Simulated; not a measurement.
# B3N5NaSr4, a composed functional: a self-consistent calculation at fixed positions

Program: an electronic-structure code (development build), plane waves with its own PAW datasets. The cell is a crystal's, with a point defect. It was generated, and needn't be a real material.

## Input

Lengths are in Å, energies in eV and positions fractional. Keys for the starting density, mixing and convergence are left out.

```yaml
crystal:
  lattice:
    - [-3.644735, 3.68657, 3.586247]
    - [3.642039, -3.787347, 3.684328]
    - [3.698329, 3.840941, -3.687023]
  atoms:
    - { symbol: B, position: [0.000411, 0.503174, 0.491778] }
    - { symbol: B, position: [0.532968, 0.019567, 0.513081] }
    - { symbol: B, position: [0.497216, 0.488611, 0.019288] }
    - { symbol: "N", position: [0.993264, 0.313144, 0.328406] }
    - { symbol: "N", position: [0.981618, 0.681258, 0.669786] }
    - { symbol: "N", position: [0.650849, 0.980023, 0.663607] }
    - { symbol: "N", position: [0.319574, 0.319134, 0.00842] }
    - { symbol: "N", position: [0.675217, 0.680993, 0.999064] }
    - { symbol: Na, position: [0.000398, 0.002869, 0.011317] }
    - { symbol: Sr, position: [0.497171, 0.502923, 0.511689] }
    - { symbol: Sr, position: [0.496964, 0.981496, 0.006104] }
    - { symbol: Sr, position: [0.028649, 0.014768, 0.51348] }
    - { symbol: Sr, position: [0.009194, 0.497182, 0.994554] }
kpoints:
  mp_grid: { grid: [4, 4, 4], shift: [0.0, 0.0, 0.0] }
magnetization:
  spin_polarized: false
scf:
  occupations: { method: fermi_dirac, width: 0.0873 }
  lower_state_search: "off"
hamiltonian:
  pseudopotentials: { kind: paw }
  xc: { exchange: b88, correlation: pbe }
basis:
  ecutwfc: 420
```

## Result

- Free energy: -18121.3710 eV per cell, -1393.9516 eV per atom (its zero depends on the PAW datasets)
- Energy extrapolated to zero smearing: -18121.3123 eV per cell
- Valence electrons: 83
- k-points at the start of the run: 36
- Spin: not polarised

Electrons near each atom are the smooth valence density's integral over a sphere (radii in Å: B 1.15, N 1.02, Na 1.40, Sr 1.40). The spheres may overlap, only waves up to 11 Å⁻¹ are summed, and the values aren't ionic charges.

| Atom | Electrons |
|---|---|
| B 1 | 4.56 |
| B 2 | 3.99 |
| B 3 | 4.63 |
| N 4 | 5.20 |
| N 5 | 5.07 |
| N 6 | 5.26 |
| N 7 | 5.28 |
| N 8 | 5.00 |
| Na 9 | 8.62 |
| Sr 10 | 8.15 |
| Sr 11 | 8.13 |
| Sr 12 | 8.11 |
| Sr 13 | 8.11 |

Long-wave Fourier components of the smooth valence density, as its integral over the cell times exp(-iG·r), in electrons:

| h k l | d, Å | Re | Im |
|---|---|---|---|
| 0 1 -1 | 5.301 | 9.27 | -2.39 |
| 0 0 1 | 5.293 | 8.02 | 4.02 |
| 1 -1 0 | 5.217 | 9.24 | 4.93 |
| 1 0 -1 | 5.166 | 2.56 | 0.24 |
| 0 1 0 | 5.163 | 2.74 | 0.17 |
| 1 0 0 | 5.158 | 7.95 | 2.80 |
| 1 -1 1 | 3.762 | 3.66 | -1.44 |
| 1 -1 -1 | 3.670 | -3.68 | 0.88 |
| 1 1 -1 | 3.634 | -3.84 | 1.52 |
| 0 1 -2 | 3.085 | -3.34 | 4.15 |
| 1 -2 1 | 3.054 | -1.34 | -1.55 |
| 1 0 -2 | 3.032 | -3.28 | -4.99 |
| 1 0 1 | 3.027 | -2.82 | -3.39 |
| 1 1 -2 | 3.023 | -4.53 | -2.52 |

This state isn't known to be the ground state.
